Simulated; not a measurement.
# TaC, PBE: a self-consistent calculation at fixed positions

Program: an electronic-structure code (development build), plane waves with its own PAW datasets. The cell matches entry 1010654 of the Crystallography Open Database, at 0.988 times its volume per atom.

## Input

Lengths are in Å, energies in eV and positions fractional. Keys for the starting density, mixing and convergence are left out.

```yaml
crystal:
  lattice:
    - [0.0, 2.21368, 2.21368]
    - [2.21368, 0.0, 2.21368]
    - [2.21368, 2.21368, 0.0]
  atoms:
    - { symbol: Ta, position: [0.0, 0.0, 0.0] }
    - { symbol: C, position: [0.5, 0.5, 0.5] }
kpoints:
  mp_grid: { grid: [7, 7, 7], shift: [0.0, 0.0, 0.0] }
magnetization:
  spin_polarized: false
scf:
  occupations: { method: fermi_dirac, width: 0.0325 }
  lower_state_search: "off"
hamiltonian:
  pseudopotentials: { kind: paw }
  xc: pbe
basis:
  ecutwfc: 420
```

## Result

- Free energy: -10184.3664 eV per cell, -5092.1832 eV per atom (its zero depends on the PAW datasets)
- Energy extrapolated to zero smearing: -10184.3649 eV per cell
- Valence electrons: 17
- k-points at the start of the run: 20
- Spin: not polarised

Electrons near each atom are the smooth valence density's integral over a sphere (radii in Å: Ta 1.40, C 1.06). The spheres may overlap, only waves up to 11 Å⁻¹ are summed, and the values aren't ionic charges.

| Atom | Electrons |
|---|---|
| Ta 1 | 11.66 |
| C 2 | 4.13 |

Long-wave Fourier components of the smooth valence density, as its integral over the cell times exp(-iG·r), in electrons:

| h k l | d, Å | Re | Im |
|---|---|---|---|
| 0 0 1 | 2.556 | 3.31 | 0.00 |
| 0 1 0 | 2.556 | 3.31 | 0.00 |
| 1 0 0 | 2.556 | 3.31 | 0.00 |
| 1 1 1 | 2.556 | 3.31 | 0.00 |
| 0 1 1 | 2.214 | 5.76 | 0.00 |
| 1 0 1 | 2.214 | 5.76 | 0.00 |
| 1 1 0 | 2.214 | 5.76 | 0.00 |
| 0 1 -1 | 1.565 | 2.36 | 0.00 |
| 1 0 -1 | 1.565 | 2.36 | 0.00 |
| 1 1 2 | 1.565 | 2.36 | 0.00 |
| 1 2 1 | 1.565 | 2.36 | 0.00 |
| 1 -1 0 | 1.565 | 2.36 | 0.00 |
| 2 1 1 | 1.565 | 2.36 | 0.00 |
| 0 1 2 | 1.335 | 0.72 | 0.00 |

This state isn't known to be the ground state.
